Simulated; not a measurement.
# Cs2InAgBr6, a composed functional: a self-consistent calculation at fixed positions

Program: an electronic-structure code (development build), plane waves with its own PAW datasets. The cell is a known structure type with other elements put in, at an estimated volume. It was generated, and needn't be a real material.

## Input

Lengths are in Å, energies in eV and positions fractional. Keys for the starting density, mixing and convergence are left out.

```yaml
crystal:
  lattice:
    - [0.0, 5.353231, 5.353231]
    - [5.353231, 0.0, 5.353231]
    - [5.353231, 5.353231, 0.0]
  atoms:
    - { symbol: Cs, position: [0.25, 0.25, 0.25] }
    - { symbol: Cs, position: [0.75, 0.75, 0.75] }
    - { symbol: In, position: [0.0, 0.0, 0.0] }
    - { symbol: Ag, position: [0.5, 0.5, 0.5] }
    - { symbol: Br, position: [0.76021, 0.23979, 0.23979] }
    - { symbol: Br, position: [0.23979, 0.76021, 0.23979] }
    - { symbol: Br, position: [0.23979, 0.76021, 0.76021] }
    - { symbol: Br, position: [0.76021, 0.23979, 0.76021] }
    - { symbol: Br, position: [0.23979, 0.23979, 0.76021] }
    - { symbol: Br, position: [0.76021, 0.76021, 0.23979] }
kpoints:
  mp_grid: { grid: [3, 3, 3], shift: [0.0, 0.0, 0.0] }
magnetization:
  spin_polarized: false
scf:
  occupations: { method: gaussian, width: 0.1531 }
  lower_state_search: "off"
hamiltonian:
  pseudopotentials: { kind: paw }
  xc: { exchange: { rpbe: 0.78, b88: 0.22 }, correlation: pbe }
basis:
  ecutwfc: 420
```

## Result

- Free energy: -41330.5801 eV per cell, -4133.0580 eV per atom (its zero depends on the PAW datasets)
- Energy extrapolated to zero smearing: -41330.5799 eV per cell
- Valence electrons: 92
- k-points at the start of the run: 4
- Spin: not polarised

Electrons near each atom are the smooth valence density's integral over a sphere (radii in Å: Cs 1.40, In 1.40, Ag 1.40, Br 1.40). The spheres may overlap, only waves up to 11 Å⁻¹ are summed, and the values aren't ionic charges.

| Atom | Electrons |
|---|---|
| Cs 1 | 6.71 |
| Cs 2 | 6.71 |
| In 3 | 11.58 |
| Ag 4 | 17.92 |
| Br 5 | 6.18 |
| Br 6 | 6.18 |
| Br 7 | 6.18 |
| Br 8 | 6.18 |
| Br 9 | 6.18 |
| Br 10 | 6.18 |

Long-wave Fourier components of the smooth valence density, as its integral over the cell times exp(-iG·r), in electrons:

| h k l | d, Å | Re | Im |
|---|---|---|---|
| 0 1 0 | 6.181 | -3.77 | 0.00 |
| 1 0 0 | 6.181 | -3.77 | 0.00 |
| 1 1 1 | 6.181 | -3.77 | 0.00 |
| 0 0 1 | 6.181 | -3.77 | 0.00 |
| 0 1 1 | 5.353 | 25.5 | 0.00 |
| 1 0 1 | 5.353 | 25.5 | 0.00 |
| 1 1 0 | 5.353 | 25.5 | 0.00 |
| 1 1 2 | 3.785 | 24.0 | 0.00 |
| 1 2 1 | 3.785 | 24.0 | 0.00 |
| 1 -1 0 | 3.785 | 24.0 | 0.00 |
| 2 1 1 | 3.785 | 24.0 | 0.00 |
| 0 1 -1 | 3.785 | 24.0 | 0.00 |
| 1 0 -1 | 3.785 | 24.0 | 0.00 |
| 1 -1 1 | 3.228 | -5.77 | 0.00 |

This state isn't known to be the ground state.
